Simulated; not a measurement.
# Tl4Zr2S6, a composed functional: a self-consistent calculation at fixed positions

Program: an electronic-structure code (development build), plane waves with its own PAW datasets. The cell is a known structure type with other elements put in, at an estimated volume, with no exact symmetry. It was generated, and needn't be a real material.

## Input

Lengths are in Å, energies in eV and positions fractional. Keys for the starting density, mixing and convergence are left out.

```yaml
crystal:
  lattice:
    - [7.80966263, 0.03024698, 0.07079413]
    - [0.01438677, 3.70637773, -0.02631089]
    - [-1.22791087, -0.07630465, 10.1347399]
  atoms:
    - { symbol: Tl, position: [0.058835, 0.297635, 0.655561] }
    - { symbol: Tl, position: [0.934273, 0.732789, 0.333918] }
    - { symbol: Tl, position: [0.756122, 0.173327, 0.003527] }
    - { symbol: Tl, position: [0.259255, 0.744986, 0.972892] }
    - { symbol: Zr, position: [0.398173, 0.2705, 0.361115] }
    - { symbol: Zr, position: [0.588305, 0.768672, 0.658583] }
    - { symbol: S, position: [0.102148, 0.239215, 0.181677] }
    - { symbol: S, position: [0.849058, 0.657402, 0.816176] }
    - { symbol: S, position: [0.450335, 0.241138, 0.779479] }
    - { symbol: S, position: [0.522405, 0.7767, 0.212605] }
    - { symbol: S, position: [0.676473, 0.290772, 0.508736] }
    - { symbol: S, position: [0.298831, 0.717792, 0.47863] }
kpoints:
  mp_grid: { grid: [3, 5, 2], shift: [0.0, 0.5, 0.5] }
magnetization:
  spin_polarized: false
scf:
  occupations: { method: gaussian, width: 0.0598 }
  lower_state_search: "off"
hamiltonian:
  pseudopotentials: { kind: paw }
  xc: { exchange: r2scan, correlation: pbe }
basis:
  ecutwfc: 500
```

## Result

- Free energy: -59664.1591 eV per cell, -4972.0133 eV per atom (its zero depends on the PAW datasets)
- Energy extrapolated to zero smearing: -59664.1591 eV per cell
- Valence electrons: 112
- k-points at the start of the run: 15
- Spin: not polarised

Electrons near each atom are the smooth valence density's integral over a sphere (radii in Å: Tl 1.40, Zr 1.40, S 1.32). The spheres may overlap, only waves up to 11 Å⁻¹ are summed, and the values aren't ionic charges.

| Atom | Electrons |
|---|---|
| Tl 1 | 11.18 |
| Tl 2 | 11.20 |
| Tl 3 | 11.20 |
| Tl 4 | 11.14 |
| Zr 5 | 10.09 |
| Zr 6 | 9.99 |
| S 7 | 5.30 |
| S 8 | 5.41 |
| S 9 | 5.44 |
| S 10 | 5.33 |
| S 11 | 5.55 |
| S 12 | 5.68 |

Long-wave Fourier components of the smooth valence density, as the integral over the cell of the density times exp(-iG·r), in electrons:

| h k l | d, Å | Re | Im |
|---|---|---|---|
| 0 0 1 | 10.145 | -6.06 | 1.71 |
| 1 0 0 | 7.761 | -3.09 | -0.27 |
| 1 0 -1 | 6.524 | 8.14 | 3.76 |
| 1 0 1 | 5.858 | -1.64 | -0.42 |
| 0 0 2 | 5.072 | 0.00 | 3.17 |
| 1 0 -2 | 4.480 | -6.76 | 0.33 |
| 1 0 2 | 4.045 | 0.35 | -2.26 |
| 2 0 0 | 3.881 | 1.70 | 2.89 |
| 2 0 -1 | 3.767 | -31.6 | 3.73 |
| 0 1 0 | 3.706 | -2.38 | 0.69 |
| 2 0 1 | 3.497 | -7.64 | -0.60 |
| 0 1 -1 | 3.497 | 3.99 | 3.77 |
| 0 1 1 | 3.465 | 8.76 | -0.57 |
| 0 0 3 | 3.382 | 26.1 | 1.28 |

This state isn't known to be the ground state.
